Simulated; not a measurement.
# Ba3MgNb2O9, LDA: a self-consistent calculation at fixed positions

Program: an electronic-structure code (development build), plane waves with its own PAW datasets. The cell is disordered. It was generated, and needn't be a real material.

## Input

Lengths are in Å, energies in eV and positions fractional. Keys for the starting density, mixing and convergence are left out.

```yaml
crystal:
  lattice:
    - [4.871831, -4.066371, 0.282629]
    - [1.538644, 5.56393, 0.160556]
    - [0.335222, -0.222206, 6.215811]
  atoms:
    - { symbol: Ba, position: [0.020208, 0.188735, 0.306331] }
    - { symbol: Ba, position: [0.418984, 0.79861, 0.211874] }
    - { symbol: Ba, position: [0.8296, 0.472106, 0.679453] }
    - { symbol: Mg, position: [0.328259, 0.972074, 0.807258] }
    - { symbol: Nb, position: [0.53434, 0.358827, 0.312898] }
    - { symbol: Nb, position: [0.70559, 0.90089, 0.716511] }
    - { symbol: O, position: [0.909151, 0.556809, 0.223458] }
    - { symbol: O, position: [0.260698, 0.449568, 0.957808] }
    - { symbol: O, position: [0.379591, 0.260688, 0.011028] }
    - { symbol: O, position: [0.56958, 0.079357, 0.509919] }
    - { symbol: O, position: [0.042698, 0.782769, 0.375107] }
    - { symbol: O, position: [0.150425, 0.97944, 0.566303] }
    - { symbol: O, position: [0.632394, 0.219663, 0.01595] }
    - { symbol: O, position: [0.986957, 0.375233, 0.976228] }
    - { symbol: O, position: [0.802217, 0.07707, 0.00427] }
kpoints:
  mp_grid: { grid: [3, 4, 3], shift: [0.5, 0.5, 0.0] }
magnetization:
  spin_polarized: false
scf:
  occupations: { method: fermi_dirac, width: 0.0874 }
  lower_state_search: "off"
hamiltonian:
  pseudopotentials: { kind: paw }
  xc: lda
basis:
  ecutwfc: 420
```

## Result

- Free energy: -33104.7746 eV per cell, -2206.9850 eV per atom (its zero depends on the PAW datasets)
- Energy extrapolated to zero smearing: -33104.6556 eV per cell
- Valence electrons: 120
- k-points at the start of the run: 18
- Spin: not polarised

Electrons near each atom are the smooth valence density's integral over a sphere (radii in Å: Ba 1.40, Mg 1.40, Nb 1.40, O 0.95). The spheres may overlap, only waves up to 11 Å⁻¹ are summed, and the values aren't ionic charges.

| Atom | Electrons |
|---|---|
| Ba 1 | 7.73 |
| Ba 2 | 7.68 |
| Ba 3 | 7.71 |
| Mg 4 | 9.49 |
| Nb 5 | 11.49 |
| Nb 6 | 11.50 |
| O 7 | 5.59 |
| O 8 | 5.56 |
| O 9 | 5.66 |
| O 10 | 5.71 |
| O 11 | 5.66 |
| O 12 | 5.62 |
| O 13 | 5.71 |
| O 14 | 5.63 |
| O 15 | 5.72 |

Long-wave Fourier components of the smooth valence density, as its integral over the cell times exp(-iG·r), in electrons:

| h k l | d, Å | Re | Im |
|---|---|---|---|
| 0 0 1 | 6.182 | 6.31 | -4.24 |
| 1 0 0 | 5.747 | -5.75 | 6.44 |
| 0 1 0 | 5.255 | 11.0 | -14.8 |
| 1 -1 0 | 5.061 | -13.1 | -8.46 |
| 1 0 1 | 4.492 | -7.02 | -5.62 |
| 0 1 1 | 4.123 | -14.8 | 2.31 |
| 1 -1 1 | 4.021 | -10.8 | 11.1 |
| 1 0 -1 | 3.973 | -0.80 | -1.93 |
| 0 1 -1 | 3.895 | -2.25 | -28.7 |
| 1 -1 -1 | 3.819 | 0.74 | 16.6 |
| 1 1 0 | 3.263 | -4.74 | 5.15 |
| 2 -1 0 | 3.124 | -7.98 | -2.02 |
| 0 0 2 | 3.091 | -0.78 | 5.49 |
| 1 1 1 | 3.020 | 0.87 | -7.59 |

This state isn't known to be the ground state.
